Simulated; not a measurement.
# F8Sc2Li2, PBE: a self-consistent calculation at fixed positions

Program: an electronic-structure code (development build), plane waves with its own PAW datasets. The cell matches entry 1535796 of the Crystallography Open Database, at 1.029 times its volume per atom.

## Input

Lengths are in Å, energies in eV and positions fractional. Keys for the starting density, mixing and convergence are left out.

```yaml
crystal:
  lattice:
    - [0.0, 5.028157, 0.0]
    - [5.028157, 0.0, 0.0]
    - [2.514079, 2.514079, -5.085601]
  atoms:
    - { symbol: F, position: [0.119, 0.3324, 0.914] }
    - { symbol: F, position: [0.8324, 0.967, 0.414] }
    - { symbol: F, position: [0.467, 0.7536, 0.914] }
    - { symbol: F, position: [0.2536, 0.619, 0.414] }
    - { symbol: F, position: [0.881, 0.6676, 0.086] }
    - { symbol: F, position: [0.1676, 0.033, 0.586] }
    - { symbol: F, position: [0.533, 0.2464, 0.086] }
    - { symbol: F, position: [0.7464, 0.381, 0.586] }
    - { symbol: Sc, position: [0.875, 0.625, 0.75] }
    - { symbol: Sc, position: [0.125, 0.375, 0.25] }
    - { symbol: Li, position: [0.375, 0.125, 0.75] }
    - { symbol: Li, position: [0.625, 0.875, 0.25] }
kpoints:
  mp_grid: { grid: [4, 4, 4], shift: [0.0, 0.0, 0.5] }
magnetization:
  spin_polarized: false
scf:
  occupations: { method: fermi_dirac }
  lower_state_search: "off"
hamiltonian:
  pseudopotentials: { kind: paw }
  xc: pbe
basis:
  ecutwfc: 420
```

## Result

- Free energy: -11168.8596 eV per cell, -930.7383 eV per atom (its zero depends on the PAW datasets)
- Energy extrapolated to zero smearing: -11168.8596 eV per cell
- Valence electrons: 84
- k-points at the start of the run: 12
- Spin: not polarised

Electrons near each atom are the smooth valence density's integral over a sphere (radii in Å: F 0.96, Sc 1.40, Li 1.40). The spheres may overlap, only waves up to 11 Å⁻¹ are summed, and the values aren't ionic charges.

| Atom | Electrons |
|---|---|
| F 1 | 6.75 |
| F 2 | 6.75 |
| F 3 | 6.75 |
| F 4 | 6.75 |
| F 5 | 6.75 |
| F 6 | 6.75 |
| F 7 | 6.75 |
| F 8 | 6.75 |
| Sc 9 | 9.72 |
| Sc 10 | 9.72 |
| Li 11 | 3.80 |
| Li 12 | 3.80 |

Long-wave Fourier components of the smooth valence density, as its integral over the cell times exp(-iG·r), in electrons:

| h k l | d, Å | Re | Im |
|---|---|---|---|
| 0 1 0 | 4.508 | -11.1 | 0.00 |
| 0 1 1 | 4.508 | -11.1 | 0.00 |
| 1 0 0 | 4.508 | 11.1 | 0.00 |
| 1 0 1 | 4.508 | -11.1 | 0.00 |
| 1 1 2 | 2.914 | 13.3 | 0.00 |
| 1 1 0 | 2.914 | -13.3 | 0.00 |
| 1 -1 1 | 2.914 | 13.3 | 0.00 |
| 1 -1 -1 | 2.914 | -13.3 | 0.00 |
| 0 1 2 | 2.811 | -4.95 | 0.00 |
| 0 1 -1 | 2.811 | -4.95 | 0.00 |
| 1 0 2 | 2.811 | 4.95 | 0.00 |
| 1 0 -1 | 2.811 | -4.95 | 0.00 |
| 0 0 2 | 2.543 | 4.56 | 0.00 |
| 0 2 1 | 2.514 | -14.7 | 0.00 |

This state isn't known to be the ground state.
